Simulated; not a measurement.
# SLa, r2SCAN +U with spin-orbit coupling: a self-consistent calculation at fixed positions

Program: an electronic-structure code (development build), plane waves with its own PAW datasets. The cell is a known structure type with other elements put in, at an estimated volume. It was generated, and needn't be a real material.

## Input

Lengths are in Å, energies in eV and positions fractional. Keys for the starting density, mixing and convergence are left out.

```yaml
crystal:
  lattice:
    - [0.0, 2.883855, 2.883855]
    - [2.883855, 0.0, 2.883855]
    - [2.883855, 2.883855, 0.0]
  atoms:
    - { symbol: S, position: [0.5, 0.5, 0.5] }
    - { symbol: La, position: [0.0, 0.0, 0.0] }
kpoints:
  mp_grid: { grid: [5, 5, 5], shift: [0.0, 0.0, 0.0] }
magnetization:
  noncollinear: true
  spin_orbit: true
scf:
  occupations: { method: fermi_dirac }
hamiltonian:
  pseudopotentials: { kind: paw_fr }
  xc: r2scan
  hubbard:
    projectors: all-electron-ortho-atomic
    sites: [{ species: La, l: f, u_eff: 6.84 }]
    double_counting: amf
basis:
  ecutwfc: 500
```

## Result

- Free energy: -7161.0377 eV per cell, -3580.5189 eV per atom (its zero depends on the PAW datasets)
- Energy extrapolated to zero smearing: -7161.0207 eV per cell
- Valence electrons: 17
- k-points at the start of the run: 10
- Spin: spinor wavefunctions, with every site's spin moment under 0.01 μB

Electrons near each atom are the smooth valence density's integral over a sphere (radii in Å: S 1.32, La 1.40). The spheres may overlap, only waves up to 11 Å⁻¹ are summed, and the values aren't ionic charges.

| Atom | Electrons |
|---|---|
| S 1 | 5.53 |
| La 2 | 8.27 |

Eigenvalues of the Hubbard occupation matrices (spin and orbital together):

- La 2 4f: 0.01 0.01 0.01 0.01 0.01 0.01 0.01 0.01 0.02 0.02 0.03 0.03 0.03 0.03

Long-wave Fourier components of the smooth valence density, as its integral over the cell times exp(-iG·r), in electrons:

| h k l | d, Å | Re | Im |
|---|---|---|---|
| 0 1 0 | 3.330 | 1.56 | 0.00 |
| 1 0 0 | 3.330 | 1.56 | 0.00 |
| 0 0 1 | 3.330 | 1.56 | 0.00 |
| 1 1 1 | 3.330 | 1.56 | 0.00 |
| 0 1 1 | 2.884 | 6.22 | 0.00 |
| 1 0 1 | 2.884 | 6.22 | 0.00 |
| 1 1 0 | 2.884 | 6.22 | 0.00 |
| 1 -1 0 | 2.039 | 2.38 | 0.00 |
| 0 1 -1 | 2.039 | 2.38 | 0.00 |
| 1 0 -1 | 2.039 | 2.38 | 0.00 |
| 1 2 1 | 2.039 | 2.38 | 0.00 |
| 2 1 1 | 2.039 | 2.38 | 0.00 |
| 1 1 2 | 2.039 | 2.38 | 0.00 |
| 1 -1 1 | 1.739 | 0.43 | 0.00 |

This state isn't known to be the ground state.
